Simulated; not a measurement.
# Se, PBE: a self-consistent calculation at fixed positions

Program: an electronic-structure code (development build), plane waves with its own PAW datasets. The system is an isolated atom, molecule or cluster in a periodic box.

## Input

Lengths are in Å, energies in eV and positions fractional. Keys for the starting density, mixing and convergence are left out.

```yaml
crystal:
  lattice:
    - [9.894693, 0.0, 0.0]
    - [0.0, 9.377472, 0.0]
    - [0.0, 0.0, 9.719702]
  atoms:
    - { symbol: Se, position: [0.5, 0.5, 0.5], spin: 1.0 }
kpoints:
  mp_grid: { grid: [1, 1, 1], shift: [0.0, 0.0, 0.0] }
magnetization:
  spin_polarized: true
scf:
  occupations: { method: gaussian, width: 0.016 }
hamiltonian:
  pseudopotentials: { kind: paw }
  xc: pbe
basis:
  ecutwfc: 420
total_charge: -1
```

## Result

- Free energy: -5470.1151 eV per cell, -5470.1151 eV per atom (its zero depends on the PAW datasets)
- Energy extrapolated to zero smearing: -5470.1151 eV per cell
- Valence electrons: 17
- k-points at the start of the run: 1
- Spin: collinear
- Total spin moment of the cell: about 1.0 μB

Electrons near each atom are the smooth valence density's integral over a sphere (radii in Å: Se 1.40). The spheres may overlap, only waves up to 11 Å⁻¹ are summed, and the values aren't ionic charges. The spin moments are the program's own, from other spheres that don't overlap.

| Atom | Electrons | Spin moment, μB |
|---|---|---|
| Se 1 | 14.70 | 1.00 |

Long-wave Fourier components of the smooth valence density, as its integral over the cell times exp(-iG·r), in electrons:

| h k l | d, Å | Re | Im |
|---|---|---|---|
| 1 0 0 | 9.895 | -16.0 | 0.00 |
| 0 0 1 | 9.720 | -15.9 | 0.00 |
| 0 1 0 | 9.377 | -16.0 | 0.00 |
| 1 0 1 | 6.934 | 15.1 | 0.00 |
| 1 0 -1 | 6.934 | 15.1 | 0.00 |
| 1 1 0 | 6.806 | 15.2 | 0.00 |
| 1 -1 0 | 6.806 | 15.2 | 0.00 |
| 0 1 1 | 6.749 | 15.1 | 0.00 |
| 0 1 -1 | 6.749 | 15.1 | 0.00 |
| 1 1 1 | 5.575 | -14.4 | 0.00 |
| 1 1 -1 | 5.575 | -14.4 | 0.00 |
| 1 -1 1 | 5.575 | -14.4 | 0.00 |
| 1 -1 -1 | 5.575 | -14.4 | 0.00 |
| 2 0 0 | 4.947 | 13.7 | 0.00 |

This state isn't known to be the ground state.
